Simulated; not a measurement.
# Al2Ni2, PBE: a self-consistent calculation at fixed positions

Program: an electronic-structure code (development build), plane waves with its own PAW datasets. The cell is a crystal's, with a point defect. It was generated, and needn't be a real material.

## Input

Lengths are in Å, energies in eV and positions fractional. Keys for the starting density, mixing and convergence are left out.

```yaml
crystal:
  lattice:
    - [5.658497, 0.024063, -0.022489]
    - [0.012031, 2.861106, -0.049825]
    - [-0.011244, -0.049825, 2.886167]
  atoms:
    - { symbol: Al, position: [0.999156, 0.061321, 0.981966] }
    - { symbol: Ni, position: [0.49981, 0.953115, 0.976625] }
    - { symbol: Al, position: [0.271402, 0.475537, 0.447128] }
    - { symbol: Ni, position: [0.725586, 0.536136, 0.496439] }
kpoints:
  mp_grid: { grid: [3, 6, 6], shift: [0.0, 0.5, 0.0] }
magnetization:
  spin_polarized: false
scf:
  occupations: { method: fermi_dirac }
  lower_state_search: "off"
hamiltonian:
  pseudopotentials: { kind: paw }
  xc: pbe
basis:
  ecutwfc: 420
```

## Result

- Free energy: -12754.8305 eV per cell, -3188.7076 eV per atom (its zero depends on the PAW datasets)
- Energy extrapolated to zero smearing: -12754.7883 eV per cell
- Valence electrons: 42
- k-points at the start of the run: 54
- Spin: not polarised

Electrons near each atom are the smooth valence density's integral over a sphere (radii in Å: Al 1.40, Ni 1.38). The spheres may overlap, only waves up to 11 Å⁻¹ are summed, and the values aren't ionic charges.

| Atom | Electrons |
|---|---|
| Al 1 | 2.56 |
| Ni 2 | 18.15 |
| Al 3 | 2.81 |
| Ni 4 | 17.98 |

Long-wave Fourier components of the smooth valence density, as its integral over the cell times exp(-iG·r), in electrons:

| h k l | d, Å | Re | Im |
|---|---|---|---|
| 1 0 0 | 5.658 | -17.4 | 14.4 |
| 0 0 1 | 2.885 | -0.12 | 1.54 |
| 0 1 0 | 2.860 | -0.28 | 6.62 |
| 2 0 0 | 2.829 | 0.62 | -3.80 |
| 1 0 -1 | 2.578 | -10.5 | -10.5 |
| 1 0 1 | 2.562 | -10.1 | -14.0 |
| 1 1 0 | 2.561 | -12.7 | -16.1 |
| 1 -1 0 | 2.544 | -7.08 | -7.70 |
| 0 1 -1 | 2.067 | 20.8 | -1.00 |
| 2 0 -1 | 2.028 | 20.4 | 1.53 |
| 2 1 0 | 2.020 | 20.2 | 3.99 |
| 2 0 1 | 2.012 | 20.0 | 4.93 |
| 2 -1 0 | 2.003 | 18.8 | 2.32 |
| 0 1 1 | 1.997 | 19.4 | 2.31 |

This state isn't known to be the ground state.
